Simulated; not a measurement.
# Ca2Mg4As3Bi, r2SCAN: a self-consistent calculation at fixed positions

Program: an electronic-structure code (development build), plane waves with its own PAW datasets. The cell is a crystal's, with a point defect. It was generated, and needn't be a real material.

## Input

Lengths are in Å, energies in eV and positions fractional. Keys for the starting density, mixing and convergence are left out.

```yaml
crystal:
  lattice:
    - [6.728815, 3.791349, -0.03877]
    - [-2.206781, 3.728723, -0.026765]
    - [2.251156, 3.703569, 7.275043]
  atoms:
    - { symbol: Ca, position: [0.979408, 0.007127, 0.969049] }
    - { symbol: Ca, position: [0.51431, 0.513197, 0.944185] }
    - { symbol: Mg, position: [0.375663, 0.719256, 0.620506] }
    - { symbol: Mg, position: [0.841839, 0.215612, 0.686518] }
    - { symbol: Mg, position: [0.211619, 0.912101, 0.288807] }
    - { symbol: Mg, position: [0.626438, 0.294254, 0.425173] }
    - { symbol: As, position: [0.05784, 0.362775, 0.193623] }
    - { symbol: As, position: [0.502844, 0.846968, 0.280228] }
    - { symbol: Bi, position: [0.44722, 0.134134, 0.752328] }
    - { symbol: As, position: [0.989332, 0.578589, 0.757288] }
kpoints:
  mp_grid: { grid: [3, 4, 3], shift: [0.0, 0.5, 0.5] }
magnetization:
  spin_polarized: false
scf:
  occupations: { method: methfessel_paxton, width: 0.011 }
  lower_state_search: "off"
hamiltonian:
  pseudopotentials: { kind: paw }
  xc: r2scan
basis:
  ecutwfc: 500
```

## Result

- Free energy: -38358.1392 eV per cell, -3835.8139 eV per atom (its zero depends on the PAW datasets)
- Energy extrapolated to zero smearing: -38358.1392 eV per cell
- Valence electrons: 120
- k-points at the start of the run: 18
- Spin: not polarised

Electrons near each atom are the smooth valence density's integral over a sphere (radii in Å: Ca 1.40, Mg 1.40, As 1.40, Bi 1.40). The spheres may overlap, only waves up to 11 Å⁻¹ are summed, and the values aren't ionic charges.

| Atom | Electrons |
|---|---|
| Ca 1 | 8.50 |
| Ca 2 | 8.51 |
| Mg 3 | 9.29 |
| Mg 4 | 9.09 |
| Mg 5 | 9.13 |
| Mg 6 | 9.08 |
| As 7 | 14.11 |
| As 8 | 14.28 |
| Bi 9 | 13.44 |
| As 10 | 14.34 |

Long-wave Fourier components of the smooth valence density, as its integral over the cell times exp(-iG·r), in electrons:

| h k l | d, Å | Re | Im |
|---|---|---|---|
| 0 0 1 | 7.307 | -0.79 | 6.65 |
| 1 0 0 | 6.856 | -5.12 | -7.32 |
| 1 0 1 | 6.798 | 6.07 | 0.59 |
| 0 1 0 | 4.167 | 0.17 | -4.66 |
| 1 0 -1 | 4.139 | 22.9 | -4.86 |
| 0 1 1 | 4.139 | 2.14 | -10.8 |
| 1 0 2 | 4.101 | -12.0 | -1.78 |
| 2 0 1 | 3.861 | -17.5 | 4.75 |
| 1 -1 0 | 3.813 | -27.0 | 4.27 |
| 1 1 1 | 3.744 | -26.9 | 4.99 |
| 0 0 2 | 3.654 | -36.6 | 1.44 |
| 2 0 0 | 3.428 | 40.0 | 3.34 |
| 2 0 2 | 3.399 | -1.45 | -1.15 |
| 1 -1 1 | 3.388 | 33.6 | -0.51 |

This state isn't known to be the ground state.
